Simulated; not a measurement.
# CrO3Ca, PBE: a self-consistent calculation at fixed positions

Program: an electronic-structure code (development build), plane waves with its own PAW datasets. The cell is a known structure type with other elements put in, at an estimated volume. It was generated, and needn't be a real material.

## Input

Lengths are in Å, energies in eV and positions fractional. Keys for the starting density, mixing and convergence are left out.

```yaml
crystal:
  lattice:
    - [3.86163312, 0.0, 0.0]
    - [0.0, 3.86163312, 0.0]
    - [0.0, 0.0, 3.86163312]
  atoms:
    - { symbol: Cr, position: [0.0, 0.0, 0.0], spin: 2.0 }
    - { symbol: O, position: [0.5, 0.0, 0.0] }
    - { symbol: O, position: [0.0, 0.5, 0.0] }
    - { symbol: O, position: [0.0, 0.0, 0.5] }
    - { symbol: Ca, position: [0.5, 0.5, 0.5] }
kpoints:
  mp_grid: { grid: [5, 5, 5], shift: [0.0, 0.0, 0.0] }
magnetization:
  spin_polarized: true
scf:
  occupations: { method: fermi_dirac }
hamiltonian:
  pseudopotentials: { kind: paw }
  xc: pbe
basis:
  ecutwfc: 420
```

## Result

- Free energy: -6901.1281 eV per cell, -1380.2256 eV per atom (its zero depends on the PAW datasets)
- Energy extrapolated to zero smearing: -6901.0648 eV per cell
- Valence electrons: 42
- k-points at the start of the run: 10
- Spin: collinear
- Total spin moment of the cell: about 2.0 μB

Electrons near each atom are the smooth valence density's integral over a sphere (radii in Å: Cr 1.40, O 0.95, Ca 1.40). The spheres may overlap, only waves up to 11 Å⁻¹ are summed, and the values aren't ionic charges. The spin moments are the program's own, from other spheres that don't overlap.

| Atom | Electrons | Spin moment, μB |
|---|---|---|
| Cr 1 | 14.45 | 1.60 |
| O 2 | 5.69 | 0.02 |
| O 3 | 5.69 | 0.02 |
| O 4 | 5.69 | 0.02 |
| Ca 5 | 8.33 | 0.01 |

Long-wave Fourier components of the smooth valence density, as the integral over the cell of the density times exp(-iG·r), in electrons:

| h k l | d, Å | Re | Im |
|---|---|---|---|
| 0 0 1 | 3.862 | 8.95 | 0.00 |
| 0 1 0 | 3.862 | 8.95 | 0.00 |
| 1 0 0 | 3.862 | 8.95 | 0.00 |
| 0 1 1 | 2.731 | 9.54 | 0.00 |
| 0 1 -1 | 2.731 | 9.54 | 0.00 |
| 1 0 1 | 2.731 | 9.54 | 0.00 |
| 1 0 -1 | 2.731 | 9.54 | 0.00 |
| 1 1 0 | 2.731 | 9.54 | 0.00 |
| 1 -1 0 | 2.731 | 9.54 | 0.00 |
| 1 1 1 | 2.229 | -7.24 | 0.00 |
| 1 1 -1 | 2.229 | -7.24 | 0.00 |
| 1 -1 1 | 2.229 | -7.24 | 0.00 |
| 1 -1 -1 | 2.229 | -7.24 | 0.00 |
| 0 0 2 | 1.931 | 18.2 | 0.00 |

This state isn't known to be the ground state.
